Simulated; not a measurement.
# Rh3H, a composed functional: a self-consistent calculation at fixed positions

Program: an electronic-structure code (development build), plane waves with its own PAW datasets. The cell is a known structure type with other elements put in, at an estimated volume. It was generated, and needn't be a real material.

## Input

Lengths are in Å, energies in eV and positions fractional. Keys for the starting density, mixing and convergence are left out.

```yaml
crystal:
  lattice:
    - [3.614791, 0.0, 0.0]
    - [0.0, 3.614791, 0.0]
    - [0.0, 0.0, 3.614791]
  atoms:
    - { symbol: Rh, position: [0.0, 0.5, 0.5] }
    - { symbol: Rh, position: [0.5, 0.0, 0.5] }
    - { symbol: Rh, position: [0.5, 0.5, 0.0] }
    - { symbol: H, position: [0.0, 0.0, 0.0] }
kpoints:
  mp_grid: { grid: [5, 5, 5], shift: [0.0, 0.0, 0.0] }
magnetization:
  spin_polarized: false
scf:
  occupations: { method: fermi_dirac, width: 0.0154 }
  lower_state_search: "off"
hamiltonian:
  pseudopotentials: { kind: paw }
  xc: { exchange: r2scan, correlation: pbe }
basis:
  ecutwfc: 500
```

## Result

- Free energy: -19257.1951 eV per cell, -4814.2988 eV per atom (its zero depends on the PAW datasets)
- Energy extrapolated to zero smearing: -19257.1940 eV per cell
- Valence electrons: 52
- k-points at the start of the run: 10
- Spin: not polarised

Electrons near each atom are the smooth valence density's integral over a sphere (radii in Å: Rh 1.40, H 0.66). The spheres may overlap, only waves up to 11 Å⁻¹ are summed, and the values aren't ionic charges.

| Atom | Electrons |
|---|---|
| Rh 1 | 16.56 |
| Rh 2 | 16.56 |
| Rh 3 | 16.56 |
| H 4 | 0.43 |

Long-wave Fourier components of the smooth valence density, as its integral over the cell times exp(-iG·r), in electrons:

| h k l | d, Å | Re | Im |
|---|---|---|---|
| 0 0 1 | 3.615 | -11.5 | 0.00 |
| 0 1 0 | 3.615 | -11.5 | 0.00 |
| 1 0 0 | 3.615 | -11.5 | 0.00 |
| 0 1 1 | 2.556 | -8.71 | 0.00 |
| 0 1 -1 | 2.556 | -8.71 | 0.00 |
| 1 0 1 | 2.556 | -8.71 | 0.00 |
| 1 0 -1 | 2.556 | -8.71 | 0.00 |
| 1 1 0 | 2.556 | -8.71 | 0.00 |
| 1 -1 0 | 2.556 | -8.71 | 0.00 |
| 1 1 1 | 2.087 | 21.7 | 0.00 |
| 1 1 -1 | 2.087 | 21.7 | 0.00 |
| 1 -1 1 | 2.087 | 21.7 | 0.00 |
| 1 -1 -1 | 2.087 | 21.7 | 0.00 |
| 0 0 2 | 1.807 | 17.2 | 0.00 |

This state isn't known to be the ground state.
